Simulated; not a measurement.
# B4Gd2Cr, r2SCAN: a self-consistent calculation at fixed positions

Program: an electronic-structure code (development build), plane waves with its own PAW datasets. The cell is a known structure type with other elements put in, at an estimated volume. It was generated, and needn't be a real material.

## Input

Lengths are in Å, energies in eV and positions fractional. Keys for the starting density, mixing and convergence are left out.

```yaml
crystal:
  lattice:
    - [0.0, 0.0, 3.411554]
    - [3.576186, 0.0, 0.0]
    - [1.788093, 7.259841, -1.705777]
  atoms:
    - { symbol: B, position: [0.944, 0.556, 0.888] }
    - { symbol: B, position: [0.056, 0.444, 0.112] }
    - { symbol: B, position: [0.375, 0.625, 0.75] }
    - { symbol: B, position: [0.625, 0.375, 0.25] }
    - { symbol: Gd, position: [0.18, 0.82, 0.36] }
    - { symbol: Gd, position: [0.82, 0.18, 0.64] }
    - { symbol: Cr, position: [0.5, 0.0, 0.0] }
kpoints:
  mp_grid: { grid: [5, 5, 3], shift: [0.0, 0.0, 0.5] }
magnetization:
  spin_polarized: false
scf:
  occupations: { method: gaussian, width: 0.2006 }
  lower_state_search: standard
hamiltonian:
  pseudopotentials: { kind: paw }
  xc: r2scan
basis:
  ecutwfc: 500
```

## Result

- Free energy: -22684.6587 eV per cell, -3240.6655 eV per atom (its zero depends on the PAW datasets)
- Energy extrapolated to zero smearing: -22684.5808 eV per cell
- Valence electrons: 62
- k-points at the start of the run: 38
- Spin: not polarised

Electrons near each atom are the smooth valence density's integral over a sphere (radii in Å: B 1.15, Gd 1.40, Cr 1.40). The spheres may overlap, only waves up to 11 Å⁻¹ are summed, and the values aren't ionic charges.

| Atom | Electrons |
|---|---|
| B 1 | 3.06 |
| B 2 | 3.06 |
| B 3 | 2.83 |
| B 4 | 2.83 |
| Gd 5 | 16.18 |
| Gd 6 | 16.18 |
| Cr 7 | 13.14 |

Long-wave Fourier components of the smooth valence density, as its integral over the cell times exp(-iG·r), in electrons:

| h k l | d, Å | Re | Im |
|---|---|---|---|
| 0 0 1 | 7.260 | -3.60 | 0.00 |
| 0 0 2 | 3.630 | 2.58 | 0.00 |
| 0 1 0 | 3.472 | 14.7 | 0.00 |
| 0 1 1 | 3.472 | 14.7 | 0.00 |
| 1 0 0 | 3.321 | 0.47 | 0.00 |
| 1 0 -1 | 3.321 | 0.47 | 0.00 |
| 0 1 2 | 2.876 | -9.94 | 0.00 |
| 0 1 -1 | 2.876 | -9.94 | 0.00 |
| 1 0 1 | 2.788 | -24.8 | 0.00 |
| 1 0 -2 | 2.788 | -24.8 | 0.00 |
| 1 1 0 | 2.469 | 9.27 | 0.00 |
| 1 -1 -1 | 2.469 | 9.30 | 0.00 |
| 0 0 3 | 2.420 | 22.0 | 0.00 |
| 1 1 1 | 2.337 | -19.5 | 0.00 |

This state isn't known to be the ground state.
